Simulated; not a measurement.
# DyBr6PrCsRb, a composed functional +U: a self-consistent calculation at fixed positions

Program: an electronic-structure code (development build), plane waves with its own PAW datasets. The cell is a crystal's, with a point defect. It was generated, and needn't be a real material.

## Input

Lengths are in Å, energies in eV and positions fractional. Keys for the starting density, mixing and convergence are left out.

```yaml
crystal:
  lattice:
    - [-0.01996, 8.089734, 0.035119]
    - [8.072637, -0.01996, 0.102196]
    - [3.95312, 4.009726, -5.73663]
  atoms:
    - { symbol: Dy, position: [0.002677, 0.000365, 0.994214] }
    - { symbol: Br, position: [0.246367, 0.258509, 0.509278] }
    - { symbol: Br, position: [0.73616, 0.748457, 0.509719] }
    - { symbol: Pr, position: [0.496374, 0.51004, 0.004045] }
    - { symbol: Br, position: [0.256161, 0.259562, 0.990993] }
    - { symbol: Br, position: [0.252474, 0.753564, 0.995682] }
    - { symbol: Br, position: [0.746137, 0.758347, 0.996033] }
    - { symbol: Br, position: [0.759191, 0.259302, 0.987787] }
    - { symbol: Cs, position: [0.75669, 0.253315, 0.491275] }
    - { symbol: Rb, position: [0.258725, 0.749702, 0.502509] }
kpoints:
  mp_grid: { grid: [3, 3, 3], shift: [0.5, 0.5, 0.0] }
magnetization:
  spin_polarized: false
scf:
  occupations: { method: fermi_dirac }
hamiltonian:
  pseudopotentials: { kind: paw }
  xc: { exchange: r2scan, correlation: pbe }
  hubbard:
    projectors: atomic
    sites:
      - { species: Dy, l: f, u_eff: 2.1 }
      - { species: Pr, l: f, u_eff: 2.05 }
basis:
  ecutwfc: 500
```

## Result

- Free energy: -43294.8099 eV per cell, -4329.4810 eV per atom (its zero depends on the PAW datasets)
- Energy extrapolated to zero smearing: -43294.6994 eV per cell
- Valence electrons: 93
- k-points at the start of the run: 14
- Spin: not polarised

Electrons near each atom are the smooth valence density's integral over a sphere (radii in Å: Dy 1.40, Br 1.40, Pr 1.40, Cs 1.40, Rb 1.40). The spheres may overlap, only waves up to 11 Å⁻¹ are summed, and the values aren't ionic charges.

| Atom | Electrons |
|---|---|
| Dy 1 | 17.97 |
| Br 2 | 6.19 |
| Br 3 | 6.18 |
| Pr 4 | 10.51 |
| Br 5 | 6.19 |
| Br 6 | 6.21 |
| Br 7 | 6.21 |
| Br 8 | 6.18 |
| Cs 9 | 6.68 |
| Rb 10 | 7.44 |

Eigenvalues of the Hubbard occupation matrices (for one spin):

- Dy 1 4f: 0.01 0.01 0.99 0.99 0.99 0.99 1.00
- Pr 4 4f: 0.01 0.01 0.01 0.03 0.03 0.20 0.99

Long-wave Fourier components of the smooth valence density, as its integral over the cell times exp(-iG·r), in electrons:

| h k l | d, Å | Re | Im |
|---|---|---|---|
| 0 1 0 | 6.706 | 6.40 | 1.02 |
| 1 0 0 | 6.664 | 6.56 | -0.96 |
| 1 0 1 | 6.610 | 7.93 | 0.77 |
| 0 1 1 | 6.549 | 7.48 | 1.03 |
| 0 0 1 | 5.804 | 25.1 | 1.87 |
| 1 -1 0 | 5.728 | 24.9 | 2.52 |
| 1 1 1 | 5.699 | 25.0 | -0.16 |
| 1 1 0 | 4.116 | 24.7 | -1.64 |
| 1 -1 1 | 4.101 | 24.5 | 0.72 |
| 1 -1 -1 | 4.053 | 24.4 | -1.19 |
| 2 0 1 | 4.045 | 24.3 | -0.24 |
| 0 2 1 | 4.035 | 24.2 | -0.73 |
| 1 1 2 | 4.018 | 24.3 | 0.69 |
| 0 1 -1 | 3.524 | 7.40 | -1.28 |

This state isn't known to be the ground state.
